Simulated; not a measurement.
# Ti2O6Eu2, r2SCAN: a self-consistent calculation at fixed positions

Program: an electronic-structure code (development build), plane waves with its own PAW datasets. The cell is strained, with displaced atoms. It was generated, and needn't be a real material.

## Input

Lengths are in Å, energies in eV and positions fractional. Keys for the starting density, mixing and convergence are left out.

```yaml
crystal:
  lattice:
    - [3.949296, 0.083608, -3.88501]
    - [0.078831, 3.859617, -0.004776]
    - [3.955617, 0.074055, 3.891332]
  atoms:
    - { symbol: Ti, position: [0.995369, 0.490156, 0.503165] }
    - { symbol: Ti, position: [0.493872, 0.512313, 0.9986] }
    - { symbol: O, position: [0.233809, 0.511188, 0.24576] }
    - { symbol: O, position: [0.753754, 0.490253, 0.741364] }
    - { symbol: O, position: [0.249109, 0.489499, 0.750702] }
    - { symbol: O, position: [0.767733, 0.508471, 0.249516] }
    - { symbol: O, position: [0.01411, 0.996357, 0.490412] }
    - { symbol: O, position: [0.504619, 0.986898, 0.998626] }
    - { symbol: Eu, position: [0.006891, 0.989416, 0.00656] }
    - { symbol: Eu, position: [0.496241, 0.014169, 0.504045] }
kpoints:
  mp_grid: { grid: [3, 5, 3], shift: [0.0, 0.5, 0.0] }
magnetization:
  spin_polarized: false
scf:
  occupations: { method: fermi_dirac }
  lower_state_search: standard
hamiltonian:
  pseudopotentials: { kind: paw }
  xc: r2scan
basis:
  ecutwfc: 500
```

## Result

- Free energy: -25984.5858 eV per cell, -2598.4586 eV per atom (its zero depends on the PAW datasets)
- Energy extrapolated to zero smearing: -25984.4284 eV per cell
- Valence electrons: 94
- k-points at the start of the run: 23
- Spin: not polarised

Electrons near each atom are the smooth valence density's integral over a sphere (radii in Å: Ti 1.40, O 0.95, Eu 1.40). The spheres may overlap, only waves up to 11 Å⁻¹ are summed, and the values aren't ionic charges.

| Atom | Electrons |
|---|---|
| Ti 1 | 12.39 |
| Ti 2 | 12.01 |
| O 3 | 5.79 |
| O 4 | 5.79 |
| O 5 | 5.78 |
| O 6 | 5.76 |
| O 7 | 5.80 |
| O 8 | 5.80 |
| Eu 9 | 14.66 |
| Eu 10 | 14.66 |

Long-wave Fourier components of the smooth valence density, as the integral over the cell of the density times exp(-iG·r), in electrons:

| h k l | d, Å | Re | Im |
|---|---|---|---|
| 0 0 1 | 5.547 | -0.11 | -0.25 |
| 1 0 0 | 5.537 | 1.35 | -1.37 |
| 1 0 1 | 3.950 | -3.99 | -2.65 |
| 1 0 -1 | 3.888 | -3.93 | 1.36 |
| 0 1 0 | 3.857 | -4.02 | 0.39 |
| 1 1 0 | 3.211 | -1.03 | -0.60 |
| 0 1 1 | 3.207 | 1.34 | 2.36 |
| 0 1 -1 | 3.128 | -1.16 | 3.51 |
| 1 -1 0 | 3.121 | -1.22 | -1.17 |
| 1 1 1 | 2.817 | 23.2 | 0.10 |
| 0 0 2 | 2.773 | 22.8 | -1.44 |
| 2 0 0 | 2.769 | 22.9 | -0.20 |
| 1 1 -1 | 2.742 | 22.5 | 0.65 |
| 1 -1 -1 | 2.735 | 22.6 | 1.98 |

This state isn't known to be the ground state. Spin polarisation was switched off, and a magnetic state may lie much lower.
